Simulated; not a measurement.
# Pt5PAg, PBE with spin-orbit coupling: a self-consistent calculation at fixed positions

Program: an electronic-structure code (development build), plane waves with its own PAW datasets. The cell is a known structure type with other elements put in, at an estimated volume. It was generated, and needn't be a real material.

## Input

Lengths are in Å, energies in eV and positions fractional. Keys for the starting density, mixing and convergence are left out.

```yaml
crystal:
  lattice:
    - [3.994355, 0.0, 0.0]
    - [0.0, 3.994355, 0.0]
    - [0.0, 0.0, 7.206565]
  atoms:
    - { symbol: Pt, position: [0.0, 0.5, 0.27938] }
    - { symbol: Pt, position: [0.5, 0.0, 0.27938] }
    - { symbol: Pt, position: [0.0, 0.5, 0.72062] }
    - { symbol: Pt, position: [0.5, 0.0, 0.72062] }
    - { symbol: Pt, position: [0.0, 0.0, 0.0] }
    - { symbol: P, position: [0.0, 0.0, 0.5] }
    - { symbol: Ag, position: [0.5, 0.5, 0.0] }
kpoints:
  mp_grid: { grid: [5, 5, 3], shift: [0.5, 0.5, 0.0] }
magnetization:
  noncollinear: true
  spin_orbit: true
scf:
  occupations: { method: fermi_dirac }
hamiltonian:
  pseudopotentials: { kind: paw_fr }
  xc: pbe
basis:
  ecutwfc: 420
```

## Result

- Free energy: -71137.6594 eV per cell, -10162.5228 eV per atom (its zero depends on the PAW datasets)
- Energy extrapolated to zero smearing: -71137.5757 eV per cell
- Valence electrons: 114
- k-points at the start of the run: 12
- Spin: spinor wavefunctions, with every site's spin moment under 0.01 μB

Electrons near each atom are the smooth valence density's integral over a sphere (radii in Å: Pt 1.40, P 1.39, Ag 1.40). The spheres may overlap, only waves up to 11 Å⁻¹ are summed, and the values aren't ionic charges.

| Atom | Electrons |
|---|---|
| Pt 1 | 16.95 |
| Pt 2 | 16.95 |
| Pt 3 | 16.95 |
| Pt 4 | 16.95 |
| Pt 5 | 16.94 |
| P 6 | 4.82 |
| Ag 7 | 18.26 |

Long-wave Fourier components of the smooth valence density, as its integral over the cell times exp(-iG·r), in electrons:

| h k l | d, Å | Re | Im |
|---|---|---|---|
| 0 0 1 | 7.207 | 17.8 | 0.00 |
| 0 1 0 | 3.994 | 1.06 | 0.00 |
| 1 0 0 | 3.994 | 1.06 | 0.00 |
| 0 0 2 | 3.603 | -17.6 | 0.00 |
| 0 1 1 | 3.494 | -3.85 | 0.00 |
| 0 1 -1 | 3.494 | -3.85 | 0.00 |
| 1 0 1 | 3.494 | -3.85 | 0.00 |
| 1 0 -1 | 3.494 | -3.85 | 0.00 |
| 1 1 0 | 2.824 | -17.0 | 0.00 |
| 1 -1 0 | 2.824 | -17.0 | 0.00 |
| 0 1 2 | 2.675 | -0.64 | 0.00 |
| 0 1 -2 | 2.675 | -0.64 | 0.00 |
| 1 0 2 | 2.675 | -0.64 | 0.00 |
| 1 0 -2 | 2.675 | -0.64 | 0.00 |

This state isn't known to be the ground state.
